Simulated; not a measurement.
# KMg2I2, PBE: a self-consistent calculation at fixed positions

Program: an electronic-structure code (development build), plane waves with its own PAW datasets. The cell is a known structure type with other elements put in, then strained and with its atoms displaced. It was generated, and needn't be a real material.

## Input

Lengths are in Å, energies in eV and positions fractional. Keys for the starting density, mixing and convergence are left out.

```yaml
crystal:
  lattice:
    - [-0.127673, 5.278224, 0.091222]
    - [5.389556, -0.127673, -0.009007]
    - [2.641683, 2.466496, -6.363021]
  atoms:
    - { symbol: K, position: [0.00144, 0.974109, 0.979387] }
    - { symbol: Mg, position: [0.748802, 0.274811, 0.494167] }
    - { symbol: Mg, position: [0.229981, 0.754118, 0.532287] }
    - { symbol: I, position: [0.404493, 0.397932, 0.263407] }
    - { symbol: I, position: [0.623714, 0.640545, 0.792954] }
kpoints:
  mp_grid: { grid: [4, 4, 3], shift: [0.0, 0.0, 0.5] }
magnetization:
  spin_polarized: false
scf:
  occupations: { method: gaussian, width: 0.1359 }
  lower_state_search: "off"
hamiltonian:
  pseudopotentials: { kind: paw }
  xc: pbe
basis:
  ecutwfc: 420
```

## Result

- Free energy: -20411.3102 eV per cell, -4082.2620 eV per atom (its zero depends on the PAW datasets)
- Energy extrapolated to zero smearing: -20411.2965 eV per cell
- Valence electrons: 63
- k-points at the start of the run: 26
- Spin: not polarised

Electrons near each atom are the smooth valence density's integral over a sphere (radii in Å: K 1.40, Mg 1.40, I 1.40). The spheres may overlap, only waves up to 11 Å⁻¹ are summed, and the values aren't ionic charges.

| Atom | Electrons |
|---|---|
| K 1 | 7.81 |
| Mg 2 | 8.80 |
| Mg 3 | 8.77 |
| I 4 | 15.13 |
| I 5 | 15.12 |

Long-wave Fourier components of the smooth valence density, as its integral over the cell times exp(-iG·r), in electrons:

| h k l | d, Å | Re | Im |
|---|---|---|---|
| 0 0 1 | 6.401 | -7.59 | 2.00 |
| 0 1 1 | 4.967 | -14.2 | 8.25 |
| 0 1 0 | 4.960 | -14.1 | 3.66 |
| 1 0 0 | 4.934 | -13.2 | 1.91 |
| 1 0 1 | 4.817 | -10.8 | 5.85 |
| 1 -1 0 | 3.860 | 14.7 | -2.73 |
| 1 1 1 | 3.680 | 12.2 | -5.58 |
| 1 0 -1 | 3.374 | 15.3 | -0.05 |
| 0 1 2 | 3.348 | 19.0 | -4.32 |
| 1 -1 -1 | 3.345 | 23.1 | 2.64 |
| 0 1 -1 | 3.341 | 21.9 | 0.93 |
| 1 -1 1 | 3.268 | 20.2 | 0.80 |
| 1 0 2 | 3.263 | 15.2 | -4.40 |
| 1 1 0 | 3.222 | 22.2 | -0.06 |

This state isn't known to be the ground state.
